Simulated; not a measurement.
# Y3H6Mn4As4Zn2, PBE: a self-consistent calculation at fixed positions

Program: an electronic-structure code (development build), plane waves with its own PAW datasets. The cell is a stack of two films. It was generated, and needn't be a real material.

## Input

Lengths are in Å, energies in eV and positions fractional. Keys for the starting density, mixing and convergence are left out.

```yaml
crystal:
  lattice:
    - [3.9053, 0.029851, -0.031244]
    - [-1.926798, 3.428002, 0.019064]
    - [-0.186937, 0.023779, 22.93315]
  atoms:
    - { symbol: "Y", position: [0.978923, 0.562729, 0.096945] }
    - { symbol: "Y", position: [0.733007, 0.893272, 0.217399] }
    - { symbol: "Y", position: [0.400963, 0.340343, 0.34254] }
    - { symbol: H, position: [0.938596, 0.562194, 0.024088] }
    - { symbol: H, position: [0.642379, 0.926826, 0.120958] }
    - { symbol: H, position: [0.295312, 0.211177, 0.239245] }
    - { symbol: H, position: [0.346899, 0.216314, 0.073468] }
    - { symbol: H, position: [0.997562, 0.493865, 0.185379] }
    - { symbol: H, position: [0.604985, 0.898627, 0.303824] }
    - { symbol: Mn, position: [0.577237, 0.097059, 0.432331] }
    - { symbol: Mn, position: [0.561188, 0.192842, 0.752765] }
    - { symbol: Mn, position: [0.835211, 0.811893, 0.502486] }
    - { symbol: Mn, position: [0.79564, 0.757552, 0.831371] }
    - { symbol: As, position: [0.572445, 0.211763, 0.552268] }
    - { symbol: As, position: [0.505524, 0.050902, 0.867611] }
    - { symbol: As, position: [0.828219, 0.709699, 0.394965] }
    - { symbol: As, position: [0.828324, 0.829662, 0.707738] }
    - { symbol: Zn, position: [0.255618, 0.464636, 0.632241] }
    - { symbol: Zn, position: [0.178005, 0.436324, 0.947086] }
kpoints:
  mp_grid: { grid: [5, 5, 1], shift: [0.0, 0.0, 0.0] }
magnetization:
  spin_polarized: false
scf:
  occupations: { method: fermi_dirac }
  lower_state_search: "off"
hamiltonian:
  pseudopotentials: { kind: paw }
  xc: pbe
basis:
  ecutwfc: 420
```

## Result

- Free energy: -53291.6462 eV per cell, -2804.8235 eV per atom (its zero depends on the PAW datasets)
- Energy extrapolated to zero smearing: -53291.2886 eV per cell
- Valence electrons: 183
- k-points at the start of the run: 13
- Spin: not polarised

Electrons near each atom are the smooth valence density's integral over a sphere (radii in Å: Y 1.40, H 0.66, Mn 1.40, As 1.40, Zn 1.40). The spheres may overlap, only waves up to 11 Å⁻¹ are summed, and the values aren't ionic charges.

| Atom | Electrons |
|---|---|
| Y 1 | 9.03 |
| Y 2 | 8.91 |
| Y 3 | 9.78 |
| H 4 | 0.73 |
| H 5 | 0.68 |
| H 6 | 0.68 |
| H 7 | 0.64 |
| H 8 | 0.69 |
| H 9 | 0.69 |
| Mn 10 | 14.82 |
| Mn 11 | 14.37 |
| Mn 12 | 14.45 |
| Mn 13 | 14.54 |
| As 14 | 14.05 |
| As 15 | 14.27 |
| As 16 | 15.22 |
| As 17 | 14.12 |
| Zn 18 | 10.94 |
| Zn 19 | 10.79 |

Long-wave Fourier components of the smooth valence density, as its integral over the cell times exp(-iG·r), in electrons:

| h k l | d, Å | Re | Im |
|---|---|---|---|
| 0 0 1 | 22.931 | -29.6 | 25.7 |
| 0 0 2 | 11.465 | 0.55 | 24.8 |
| 0 0 3 | 7.644 | -19.5 | -17.2 |
| 0 0 4 | 5.733 | -9.88 | 7.70 |
| 0 0 5 | 4.586 | -2.04 | 2.31 |
| 0 0 6 | 3.822 | -10.1 | -22.0 |
| 0 1 0 | 3.443 | 12.3 | 5.70 |
| 1 0 0 | 3.419 | -18.2 | 40.3 |
| 0 1 1 | 3.406 | -7.34 | 8.16 |
| 0 1 -1 | 3.403 | -15.2 | -6.68 |
| 1 0 -1 | 3.388 | 17.4 | -11.4 |
| 1 0 1 | 3.375 | 8.79 | -31.0 |
| 1 -1 0 | 3.374 | 9.69 | -15.1 |
| 1 -1 -1 | 3.346 | -17.0 | 15.4 |

This state isn't known to be the ground state.
